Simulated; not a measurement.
# Fe2O2Cl2, a composed functional: a self-consistent calculation at fixed positions

Program: an electronic-structure code (development build), plane waves with its own PAW datasets. The cell is strained, with displaced atoms. It was generated, and needn't be a real material.

## Input

Lengths are in Å, energies in eV and positions fractional. Keys for the starting density, mixing and convergence are left out.

```yaml
crystal:
  lattice:
    - [3.964449, -0.052001, -0.045448]
    - [-0.045761, 3.424061, -0.059519]
    - [-0.092714, -0.137977, 7.64667]
  atoms:
    - { symbol: Fe, position: [0.996117, 0.512489, 0.091927], spin: 4.0 }
    - { symbol: Fe, position: [0.497429, 0.000101, 0.902038], spin: 4.0 }
    - { symbol: O, position: [0.986298, 0.995618, 0.91953] }
    - { symbol: O, position: [0.504855, 0.492329, 0.083131] }
    - { symbol: Cl, position: [0.005264, 0.012098, 0.307216] }
    - { symbol: Cl, position: [0.496739, 0.508753, 0.697242] }
kpoints:
  mp_grid: { grid: [5, 5, 3], shift: [0, 0, 0] }
magnetization:
  spin_polarized: true
scf:
  occupations: { method: fermi_dirac }
hamiltonian:
  pseudopotentials: { kind: paw }
  xc:
    exchange: pbe
    correlation: pbe
    exx: { coeff: 0.227, omega: 0.166 }
basis:
  ecutwfc: 420
```

## Result

- Free energy: -12255.3831 eV per cell, -2042.5639 eV per atom (its zero depends on the PAW datasets)
- Energy extrapolated to zero smearing: -12255.3831 eV per cell
- Valence electrons: 58
- k-points at the start of the run: 38
- Spin: collinear
- Total spin moment of the cell: about 10.0 μB

Electrons near each atom are the smooth valence density's integral over a sphere (radii in Å: Fe 1.40, O 0.95, Cl 1.28). The spheres may overlap, only waves up to 11 Å⁻¹ are summed, and the values aren't ionic charges. The spin moments are the program's own, from other spheres that don't overlap.

| Atom | Electrons | Spin moment, μB |
|---|---|---|
| Fe 1 | 15.45 | 3.92 |
| Fe 2 | 15.49 | 3.91 |
| O 3 | 5.72 | 0.43 |
| O 4 | 5.71 | 0.44 |
| Cl 5 | 6.27 | 0.21 |
| Cl 6 | 6.30 | 0.21 |

Long-wave Fourier components of the smooth valence density, as its integral over the cell times exp(-iG·r), in electrons:

| h k l | d, Å | Re | Im |
|---|---|---|---|
| 0 0 1 | 7.641 | 30.3 | 0.41 |
| 1 0 0 | 3.962 | -0.02 | 0.47 |
| 0 0 2 | 3.821 | 7.22 | 0.48 |
| 1 0 -1 | 3.553 | 0.07 | 17.4 |
| 1 0 1 | 3.483 | 0.26 | -15.8 |
| 0 1 0 | 3.421 | 0.04 | 0.76 |
| 0 1 -1 | 3.165 | -0.12 | -9.54 |
| 0 1 1 | 3.082 | -0.41 | 10.9 |
| 1 0 -2 | 2.784 | 0.76 | 9.16 |
| 1 0 2 | 2.718 | 1.19 | -8.29 |
| 1 -1 0 | 2.625 | -6.66 | -0.97 |
| 0 1 -2 | 2.596 | -1.19 | -29.0 |
| 1 1 0 | 2.556 | -6.85 | 0.53 |
| 0 0 3 | 2.547 | 0.34 | -0.45 |

This state isn't known to be the ground state.
